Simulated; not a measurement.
# AgBC4N4, a composed functional: a self-consistent calculation at fixed positions

Program: an electronic-structure code (development build), plane waves with its own PAW datasets. The cell is a known structure type with other elements put in, at an estimated volume. It was generated, and needn't be a real material.

## Input

Lengths are in Å, energies in eV and positions fractional. Keys for the starting density, mixing and convergence are left out.

```yaml
crystal:
  lattice:
    - [5.690534, 0.0, 0.0]
    - [0.0, 5.690534, 0.0]
    - [0.0, 0.0, 5.690534]
  atoms:
    - { symbol: Ag, position: [0.5, 0.5, 0.5] }
    - { symbol: B, position: [0.0, 0.0, 0.0] }
    - { symbol: C, position: [0.83314, 0.16686, 0.16686] }
    - { symbol: C, position: [0.16686, 0.16686, 0.83314] }
    - { symbol: C, position: [0.16686, 0.83314, 0.16686] }
    - { symbol: C, position: [0.83314, 0.83314, 0.83314] }
    - { symbol: "N", position: [0.7129, 0.2871, 0.2871] }
    - { symbol: "N", position: [0.2871, 0.2871, 0.7129] }
    - { symbol: "N", position: [0.2871, 0.7129, 0.2871] }
    - { symbol: "N", position: [0.7129, 0.7129, 0.7129] }
kpoints:
  mp_grid: { grid: [3, 3, 3], shift: [0.5, 0.5, 0.5] }
magnetization:
  spin_polarized: false
scf:
  occupations: { method: fermi_dirac, width: 0.0541 }
  lower_state_search: "off"
hamiltonian:
  pseudopotentials: { kind: paw }
  xc:
    exchange: { pbe: { weight: 1.0, kappa: 1.16, mu: 0.1253 } }
    correlation: { pbe: { weight: 1.0, beta: 0.0649 } }
basis:
  ecutwfc: 420
```

## Result

- Free energy: -10163.3503 eV per cell, -1016.3350 eV per atom (its zero depends on the PAW datasets)
- Energy extrapolated to zero smearing: -10163.3503 eV per cell
- Valence electrons: 58
- k-points at the start of the run: 4
- Spin: not polarised

Electrons near each atom are the smooth valence density's integral over a sphere (radii in Å: Ag 1.40, B 1.15, C 1.06, N 1.02). The spheres may overlap, only waves up to 11 Å⁻¹ are summed, and the values aren't ionic charges.

| Atom | Electrons |
|---|---|
| Ag 1 | 18.34 |
| B 2 | 3.59 |
| C 3 | 4.59 |
| C 4 | 4.59 |
| C 5 | 4.59 |
| C 6 | 4.59 |
| N 7 | 5.25 |
| N 8 | 5.25 |
| N 9 | 5.25 |
| N 10 | 5.25 |

Long-wave Fourier components of the smooth valence density, as its integral over the cell times exp(-iG·r), in electrons:

| h k l | d, Å | Re | Im |
|---|---|---|---|
| 0 0 1 | 5.691 | -11.9 | 0.00 |
| 0 1 0 | 5.691 | -11.9 | 0.00 |
| 1 0 0 | 5.691 | -11.9 | 0.00 |
| 0 1 1 | 4.024 | 20.4 | 0.00 |
| 0 1 -1 | 4.024 | 20.4 | 0.00 |
| 1 0 1 | 4.024 | 20.4 | 0.00 |
| 1 0 -1 | 4.024 | 20.4 | 0.00 |
| 1 1 0 | 4.024 | 20.4 | 0.00 |
| 1 -1 0 | 4.024 | 20.4 | 0.00 |
| 1 1 1 | 3.285 | -10.8 | -19.5 |
| 1 1 -1 | 3.285 | -10.8 | 19.5 |
| 1 -1 1 | 3.285 | -10.8 | 19.5 |
| 1 -1 -1 | 3.285 | -10.8 | -19.5 |
| 0 0 2 | 2.845 | -2.17 | 0.00 |

This state isn't known to be the ground state.
